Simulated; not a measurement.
# Rb2S, PBEsol: a self-consistent calculation at fixed positions

Program: an electronic-structure code (development build), plane waves with its own PAW datasets. The cell matches entry 1010429 of the Crystallography Open Database, at 1.022 times its volume per atom.

## Input

Lengths are in Å, energies in eV and positions fractional. Keys for the starting density, mixing and convergence are left out.

```yaml
crystal:
  lattice:
    - [0.0, 3.852166, 3.852166]
    - [3.852166, 0.0, 3.852166]
    - [3.852166, 3.852166, 0.0]
  atoms:
    - { symbol: Rb, position: [0.25, 0.25, 0.25] }
    - { symbol: Rb, position: [0.75, 0.75, 0.75] }
    - { symbol: S, position: [0.0, 0.0, 0.0] }
kpoints:
  mp_grid: { grid: [4, 4, 4], shift: [0.0, 0.0, 0.0] }
magnetization:
  spin_polarized: false
scf:
  occupations: { method: fermi_dirac }
  lower_state_search: "off"
hamiltonian:
  pseudopotentials: { kind: paw }
  xc: pbesol
basis:
  ecutwfc: 420
```

## Result

- Free energy: -7321.9709 eV per cell, -2440.6570 eV per atom (its zero depends on the PAW datasets)
- Energy extrapolated to zero smearing: -7321.9709 eV per cell
- Valence electrons: 24
- k-points at the start of the run: 8
- Spin: not polarised

Electrons near each atom are the smooth valence density's integral over a sphere (radii in Å: Rb 1.40, S 1.32). The spheres may overlap, only waves up to 11 Å⁻¹ are summed, and the values aren't ionic charges.

| Atom | Electrons |
|---|---|
| Rb 1 | 7.47 |
| Rb 2 | 7.47 |
| S 3 | 5.22 |

Long-wave Fourier components of the smooth valence density, as its integral over the cell times exp(-iG·r), in electrons:

| h k l | d, Å | Re | Im |
|---|---|---|---|
| 0 0 1 | 4.448 | 4.52 | 0.00 |
| 0 1 0 | 4.448 | 4.52 | 0.00 |
| 1 0 0 | 4.448 | 4.52 | 0.00 |
| 1 1 1 | 4.448 | 4.52 | 0.00 |
| 0 1 1 | 3.852 | -7.01 | 0.00 |
| 1 0 1 | 3.852 | -7.01 | 0.00 |
| 1 1 0 | 3.852 | -7.01 | 0.00 |
| 0 1 -1 | 2.724 | 9.40 | 0.00 |
| 1 0 -1 | 2.724 | 9.40 | 0.00 |
| 1 1 2 | 2.724 | 9.40 | 0.00 |
| 1 2 1 | 2.724 | 9.40 | 0.00 |
| 1 -1 0 | 2.724 | 9.40 | 0.00 |
| 2 1 1 | 2.724 | 9.40 | 0.00 |
| 0 1 2 | 2.323 | 1.31 | 0.00 |

This state isn't known to be the ground state.
